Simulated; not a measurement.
# Rh4Y2, PBE: a self-consistent calculation at fixed positions

Program: an electronic-structure code (development build), plane waves with its own PAW datasets. The cell is strained, with displaced atoms. It was generated, and needn't be a real material.

## Input

Lengths are in Å, energies in eV and positions fractional. Keys for the starting density, mixing and convergence are left out.

```yaml
crystal:
  lattice:
    - [-0.058366, 3.860422, 3.876213]
    - [3.794291, -0.01661, 3.834456]
    - [3.789293, 3.813667, -0.011612]
  atoms:
    - { symbol: Rh, position: [0.609156, 0.718424, 0.591072] }
    - { symbol: Rh, position: [0.158262, 0.615389, 0.635062] }
    - { symbol: Rh, position: [0.638399, 0.725239, 0.086839] }
    - { symbol: Rh, position: [0.63372, 0.131926, 0.61556] }
    - { symbol: "Y", position: [0.995329, 0.006282, 0.067815] }
    - { symbol: "Y", position: [0.270495, 0.197751, 0.293395] }
kpoints:
  mp_grid: { grid: [4, 4, 4], shift: [0.5, 0.0, 0.0] }
magnetization:
  spin_polarized: false
scf:
  occupations: { method: fermi_dirac }
  lower_state_search: "off"
hamiltonian:
  pseudopotentials: { kind: paw }
  xc: pbe
basis:
  ecutwfc: 420
```

## Result

- Free energy: -33311.4120 eV per cell, -5551.9020 eV per atom (its zero depends on the PAW datasets)
- Energy extrapolated to zero smearing: -33311.3209 eV per cell
- Valence electrons: 90
- k-points at the start of the run: 32
- Spin: not polarised

Electrons near each atom are the smooth valence density's integral over a sphere (radii in Å: Rh 1.40, Y 1.40). The spheres may overlap, only waves up to 11 Å⁻¹ are summed, and the values aren't ionic charges.

| Atom | Electrons |
|---|---|
| Rh 1 | 16.46 |
| Rh 2 | 16.23 |
| Rh 3 | 16.39 |
| Rh 4 | 16.47 |
| Y 5 | 8.97 |
| Y 6 | 9.05 |

Long-wave Fourier components of the smooth valence density, as its integral over the cell times exp(-iG·r), in electrons:

| h k l | d, Å | Re | Im |
|---|---|---|---|
| 1 0 0 | 4.493 | -14.6 | 10.6 |
| 0 1 0 | 4.429 | 4.15 | 18.5 |
| 0 0 1 | 4.421 | -14.3 | 9.21 |
| 1 1 1 | 4.403 | -15.2 | -9.82 |
| 1 1 0 | 3.861 | -11.1 | 3.00 |
| 1 0 1 | 3.845 | 5.46 | 0.06 |
| 0 1 1 | 3.820 | -0.75 | -3.48 |
| 2 1 1 | 2.735 | 8.21 | -3.16 |
| 1 0 -1 | 2.735 | 9.18 | 5.06 |
| 1 -1 0 | 2.733 | 5.41 | 12.3 |
| 0 1 -1 | 2.714 | 8.49 | 7.11 |
| 1 2 1 | 2.697 | 6.39 | -2.83 |
| 1 1 2 | 2.688 | 7.05 | -4.57 |
| 2 1 0 | 2.342 | 20.3 | 5.49 |

This state isn't known to be the ground state.
